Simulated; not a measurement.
# KAs4O6Br, PBE: a self-consistent calculation at fixed positions

Program: an electronic-structure code (development build), plane waves with its own PAW datasets. The cell is a slab in vacuum. It was generated, and needn't be a real material.

## Input

Lengths are in Å, energies in eV and positions fractional. Keys for the starting density, mixing and convergence are left out.

```yaml
crystal:
  lattice:
    - [5.290518, 0.0, 0.0]
    - [2.650322, -4.581519, 0.0]
    - [0.0, 0.0, 21.234059]
  atoms:
    - { symbol: K, position: [0.99042, 0.010341, 0.258156] }
    - { symbol: As, position: [0.666143, 0.659605, 0.132304] }
    - { symbol: As, position: [0.325078, 0.336004, 0.134088] }
    - { symbol: As, position: [0.669324, 0.662484, 0.377847] }
    - { symbol: As, position: [0.349482, 0.304654, 0.383721] }
    - { symbol: O, position: [0.001932, 0.505651, 0.17618] }
    - { symbol: O, position: [0.499281, 0.994115, 0.17919] }
    - { symbol: O, position: [0.500922, 0.486203, 0.179254] }
    - { symbol: O, position: [0.511851, 0.503645, 0.337294] }
    - { symbol: O, position: [0.512285, 0.979636, 0.330182] }
    - { symbol: O, position: [0.006137, 0.49809, 0.335521] }
    - { symbol: Br, position: [0.004404, 0.984392, 0.043132] }
kpoints:
  mp_grid: { grid: [4, 4, 1], shift: [0.0, 0.0, 0.0] }
magnetization:
  spin_polarized: false
scf:
  occupations: { method: fermi_dirac, width: 0.0498 }
  lower_state_search: "off"
hamiltonian:
  pseudopotentials: { kind: paw }
  xc: pbe
basis:
  ecutwfc: 420
```

## Result

- Free energy: -27148.7177 eV per cell, -2262.3931 eV per atom (its zero depends on the PAW datasets)
- Energy extrapolated to zero smearing: -27148.6871 eV per cell
- Valence electrons: 112
- k-points at the start of the run: 10
- Spin: not polarised

Electrons near each atom are the smooth valence density's integral over a sphere (radii in Å: K 1.40, As 1.40, O 0.95, Br 1.40). The spheres may overlap, only waves up to 11 Å⁻¹ are summed, and the values aren't ionic charges.

| Atom | Electrons |
|---|---|
| K 1 | 7.77 |
| As 2 | 14.87 |
| As 3 | 15.24 |
| As 4 | 15.61 |
| As 5 | 14.49 |
| O 6 | 5.85 |
| O 7 | 5.76 |
| O 8 | 5.79 |
| O 9 | 5.80 |
| O 10 | 5.74 |
| O 11 | 5.73 |
| Br 12 | 5.94 |

Long-wave Fourier components of the smooth valence density, as its integral over the cell times exp(-iG·r), in electrons:

| h k l | d, Å | Re | Im |
|---|---|---|---|
| 0 0 1 | 21.234 | 3.32 | -84.4 |
| 0 0 2 | 10.617 | -23.1 | -1.01 |
| 0 0 3 | 7.078 | 0.79 | -30.3 |
| 0 0 4 | 5.309 | -52.6 | 4.76 |
| 1 1 0 | 4.584 | -24.0 | -0.96 |
| 0 1 0 | 4.582 | -22.3 | -0.53 |
| 1 0 0 | 4.580 | -23.8 | 1.29 |
| 1 1 1 | 4.481 | 4.81 | 19.7 |
| 1 1 -1 | 4.481 | 6.87 | -18.3 |
| 0 1 1 | 4.479 | 3.56 | 18.8 |
| 0 1 -1 | 4.479 | 4.29 | -16.7 |
| 1 0 1 | 4.477 | 7.75 | 17.9 |
| 1 0 -1 | 4.477 | 5.12 | -19.8 |
| 0 0 5 | 4.247 | 11.6 | 46.1 |

This state isn't known to be the ground state.
